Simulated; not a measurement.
# Ge8Ba, B3LYP: a self-consistent calculation at fixed positions

Program: an electronic-structure code (development build), plane waves with its own PAW datasets. The system is an isolated atom, molecule or cluster in a periodic box.

## Input

Lengths are in Å, energies in eV and positions fractional. Keys for the starting density, mixing and convergence are left out.

```yaml
crystal:
  lattice:
    - [17.033691, 0.0, 0.0]
    - [0.0, 16.469219, 0.0]
    - [0.0, 0.0, 14.834053]
  atoms:
    - { symbol: Ge, position: [0.682709093, 0.543429582, 0.574952381] }
    - { symbol: Ge, position: [0.625997754, 0.396100435, 0.516855943] }
    - { symbol: Ge, position: [0.609090967, 0.567577874, 0.410621547] }
    - { symbol: Ge, position: [0.48170961, 0.671834147, 0.423114542] }
    - { symbol: Ge, position: [0.426212932, 0.522220782, 0.364339763] }
    - { symbol: Ge, position: [0.518273636, 0.328165853, 0.635660237] }
    - { symbol: Ge, position: [0.444265788, 0.34934158, 0.470475735] }
    - { symbol: Ba, position: [0.481154389, 0.52759944, 0.587775543] }
    - { symbol: Ge, position: [0.317290907, 0.455055333, 0.479700423] }
kpoints:
  mp_grid: { grid: [1, 1, 1], shift: [0, 0, 0] }
magnetization:
  spin_polarized: false
scf:
  occupations: { method: fermi_dirac }
hamiltonian:
  pseudopotentials: { kind: paw }
  xc: b3lyp
basis:
  ecutwfc: 420
```

## Result

- Free energy: -40390.0510 eV per cell, -4487.7834 eV per atom (its zero depends on the PAW datasets)
- Valence electrons: 122
- k-points at the start of the run: 1
- Spin: not polarised

Electrons near each atom are the smooth valence density's integral over a sphere (radii in Å: Ge 1.40, Ba 1.40). The spheres may overlap, only waves up to 11 Å⁻¹ are summed, and the values aren't ionic charges.

| Atom | Electrons |
|---|---|
| Ge 1 | 12.50 |
| Ge 2 | 12.55 |
| Ge 3 | 12.54 |
| Ge 4 | 12.50 |
| Ge 5 | 12.55 |
| Ge 6 | 12.49 |
| Ge 7 | 12.54 |
| Ba 8 | 7.33 |
| Ge 9 | 12.50 |

Long-wave Fourier components of the smooth valence density, as its integral over the cell times exp(-iG·r), in electrons:

| h k l | d, Å | Re | Im |
|---|---|---|---|
| 1 0 0 | 17.034 | -93.8 | 6.65 |
| 0 1 0 | 16.469 | -94.0 | -10.6 |
| 0 0 1 | 14.834 | -103 | -5.73 |
| 1 1 0 | 11.840 | 64.3 | 2.93 |
| 1 -1 0 | 11.840 | 73.4 | -14.6 |
| 1 0 1 | 11.187 | 67.2 | 0.14 |
| 1 0 -1 | 11.187 | 88.1 | -11.8 |
| 0 1 1 | 11.022 | 94.5 | 16.1 |
| 0 1 -1 | 11.022 | 64.6 | 3.01 |
| 1 1 1 | 9.254 | -58.7 | -6.80 |
| 1 1 -1 | 9.254 | -46.6 | 2.92 |
| 1 -1 1 | 9.254 | -37.7 | 3.99 |
| 1 -1 -1 | 9.254 | -85.3 | 21.3 |
| 2 0 0 | 8.517 | 36.7 | -5.25 |

This state isn't known to be the ground state.
